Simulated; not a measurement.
# Sn6Hf10, PBE: a self-consistent calculation at fixed positions

Program: an electronic-structure code (development build), plane waves with its own PAW datasets. The cell is strained, with displaced atoms. It was generated, and needn't be a real material.

## Input

Lengths are in Å, energies in eV and positions fractional. Keys for the starting density, mixing and convergence are left out.

```yaml
crystal:
  lattice:
    - [8.610251, 0.154459, -0.201809]
    - [-4.17136, 7.323505, 0.044157]
    - [-0.138226, -0.044881, 5.764574]
  atoms:
    - { symbol: Sn, position: [0.613837, 0.990669, 0.248276] }
    - { symbol: Sn, position: [0.615772, 0.613792, 0.742786] }
    - { symbol: Sn, position: [0.998968, 0.618839, 0.250165] }
    - { symbol: Sn, position: [0.385219, 0.005183, 0.741865] }
    - { symbol: Sn, position: [0.382755, 0.382306, 0.260242] }
    - { symbol: Sn, position: [0.995015, 0.377342, 0.75986] }
    - { symbol: Hf, position: [0.342416, 0.671473, 0.993583] }
    - { symbol: Hf, position: [0.669196, 0.334478, 0.509072] }
    - { symbol: Hf, position: [0.663702, 0.32782, 0.007897] }
    - { symbol: Hf, position: [0.327957, 0.656082, 0.498296] }
    - { symbol: Hf, position: [0.248658, 0.002672, 0.246336] }
    - { symbol: Hf, position: [0.246349, 0.253036, 0.745723] }
    - { symbol: Hf, position: [0.995193, 0.234847, 0.247226] }
    - { symbol: Hf, position: [0.766321, 0.997969, 0.750537] }
    - { symbol: Hf, position: [0.762099, 0.761559, 0.239231] }
    - { symbol: Hf, position: [0.011381, 0.767409, 0.752609] }
kpoints:
  mp_grid: { grid: [3, 3, 3], shift: [0.5, 0.5, 0.0] }
magnetization:
  spin_polarized: false
scf:
  occupations: { method: fermi_dirac }
  lower_state_search: "off"
hamiltonian:
  pseudopotentials: { kind: paw }
  xc: pbe
basis:
  ecutwfc: 420
```

## Result

- Free energy: -193363.9585 eV per cell, -12085.2474 eV per atom (its zero depends on the PAW datasets)
- Energy extrapolated to zero smearing: -193363.7417 eV per cell
- Valence electrons: 344
- k-points at the start of the run: 14
- Spin: not polarised

Electrons near each atom are the smooth valence density's integral over a sphere (radii in Å: Sn 1.40, Hf 1.40). The spheres may overlap, only waves up to 11 Å⁻¹ are summed, and the values aren't ionic charges.

| Atom | Electrons |
|---|---|
| Sn 1 | 12.53 |
| Sn 2 | 12.52 |
| Sn 3 | 12.50 |
| Sn 4 | 12.52 |
| Sn 5 | 12.53 |
| Sn 6 | 12.52 |
| Hf 7 | 24.02 |
| Hf 8 | 24.03 |
| Hf 9 | 24.02 |
| Hf 10 | 24.03 |
| Hf 11 | 23.81 |
| Hf 12 | 23.83 |
| Hf 13 | 23.78 |
| Hf 14 | 23.81 |
| Hf 15 | 23.83 |
| Hf 16 | 23.78 |

Long-wave Fourier components of the smooth valence density, as its integral over the cell times exp(-iG·r), in electrons:

| h k l | d, Å | Re | Im |
|---|---|---|---|
| 1 0 0 | 7.551 | -8.17 | -0.57 |
| 0 1 0 | 7.397 | -5.95 | -1.13 |
| 1 -1 0 | 7.322 | -4.98 | 1.60 |
| 0 0 1 | 5.759 | 1.26 | 0.87 |
| 1 0 -1 | 4.690 | -1.70 | 2.49 |
| 1 -1 -1 | 4.601 | 0.27 | -0.28 |
| 0 1 -1 | 4.576 | 2.77 | 4.36 |
| 0 1 1 | 4.513 | 3.83 | 0.26 |
| 1 0 1 | 4.476 | 2.44 | 3.20 |
| 1 -1 1 | 4.456 | -1.58 | 1.26 |
| 1 1 0 | 4.345 | 21.2 | 3.00 |
| 2 -1 0 | 4.299 | 16.4 | 1.23 |
| 1 -2 0 | 4.214 | 17.4 | -2.33 |
| 2 0 0 | 3.776 | -53.8 | 5.22 |

This state isn't known to be the ground state.
